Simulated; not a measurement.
# BaFeO6P2, PBE with on-site exact exchange: a self-consistent calculation at fixed positions

Program: an electronic-structure code (development build), plane waves with its own PAW datasets. The cell is a known structure type with other elements put in, at an estimated volume. It was generated, and needn't be a real material.

## Input

Lengths are in Å, energies in eV and positions fractional. Keys for the starting density, mixing and convergence are left out.

```yaml
crystal:
  lattice:
    - [5.19914016, 0.0, 0.0]
    - [-2.59957008, 4.50259015, 0.0]
    - [-2.59957008, 1.50086305, 5.78205323]
  atoms:
    - { symbol: Ba, position: [0.5, 0.5, 0.5] }
    - { symbol: Fe, position: [0.0, 0.0, 0.0], spin: 4.0 }
    - { symbol: O, position: [0.11132, 0.44932, 0.77334] }
    - { symbol: O, position: [0.55068, 0.88866, 0.77334] }
    - { symbol: O, position: [0.11134, 0.88868, 0.77334] }
    - { symbol: O, position: [0.44932, 0.11132, 0.22666] }
    - { symbol: O, position: [0.88866, 0.55068, 0.22666] }
    - { symbol: O, position: [0.88868, 0.11134, 0.22666] }
    - { symbol: P, position: [0.26072, 0.73928, 0.78216] }
    - { symbol: P, position: [0.73928, 0.26072, 0.21784] }
kpoints:
  mp_grid: { grid: [4, 4, 3], shift: [0.0, 0.0, 0.5] }
magnetization:
  spin_polarized: true
scf:
  occupations: { method: cold, width: 0.0337 }
hamiltonian:
  pseudopotentials: { kind: paw }
  xc: pbe
  hubbard:
    projectors: all-electron-ortho-atomic
    sites: [{ species: Fe, l: d, exx: { coeff: 0.13 } }]
basis:
  ecutwfc: 420
```

## Result

- Free energy: -15334.2762 eV per cell, -1533.4276 eV per atom (its zero depends on the PAW datasets)
- Energy extrapolated to zero smearing: -15334.2764 eV per cell
- Valence electrons: 72
- k-points at the start of the run: 26 (the crystal's symmetry wasn't imposed)
- Spin: collinear
- Total spin moment of the cell: about 2.4 μB

Electrons near each atom are the smooth valence density's integral over a sphere (radii in Å: Ba 1.40, Fe 1.40, O 0.95, P 1.39). The spheres may overlap, only waves up to 11 Å⁻¹ are summed, and the values aren't ionic charges. The spin moments are the program's own, from other spheres that don't overlap.

| Atom | Electrons | Spin moment, μB |
|---|---|---|
| Ba 1 | 7.34 | -0.10 |
| Fe 2 | 15.33 | 3.22 |
| O 3 | 6.16 | -0.01 |
| O 4 | 6.16 | -0.01 |
| O 5 | 6.16 | -0.01 |
| O 6 | 6.16 | -0.01 |
| O 7 | 6.16 | -0.01 |
| O 8 | 6.16 | -0.01 |
| P 9 | 12.34 | -0.01 |
| P 10 | 12.34 | -0.01 |

Eigenvalues of the Hubbard occupation matrices (spin up; spin down):

- Fe 2 3d: 0.99 0.99 0.99 1.00 1.00; 0.04 0.06 0.09 0.32 0.98

Long-wave Fourier components of the smooth valence density, as its integral over the cell times exp(-iG·r), in electrons:

| h k l | d, Å | Re | Im |
|---|---|---|---|
| 0 0 1 | 5.782 | 13.6 | 0.00 |
| 0 1 0 | 4.358 | 13.3 | 0.00 |
| 1 0 0 | 4.358 | 13.3 | 0.00 |
| 1 -1 -1 | 4.358 | 13.3 | 0.00 |
| 0 1 1 | 3.996 | 3.85 | 0.00 |
| 1 0 -1 | 3.996 | 3.86 | 0.00 |
| 1 -1 0 | 3.996 | 3.86 | 0.00 |
| 0 1 -1 | 3.123 | 28.3 | 0.00 |
| 1 0 1 | 3.123 | 28.3 | 0.00 |
| 1 -1 -2 | 3.123 | 28.3 | 0.00 |
| 0 0 2 | 2.891 | -14.0 | 0.00 |
| 0 1 2 | 2.748 | -0.11 | 0.00 |
| 1 0 -2 | 2.748 | -0.09 | 0.00 |
| 1 -1 1 | 2.748 | -0.09 | 0.00 |

This state isn't known to be the ground state.
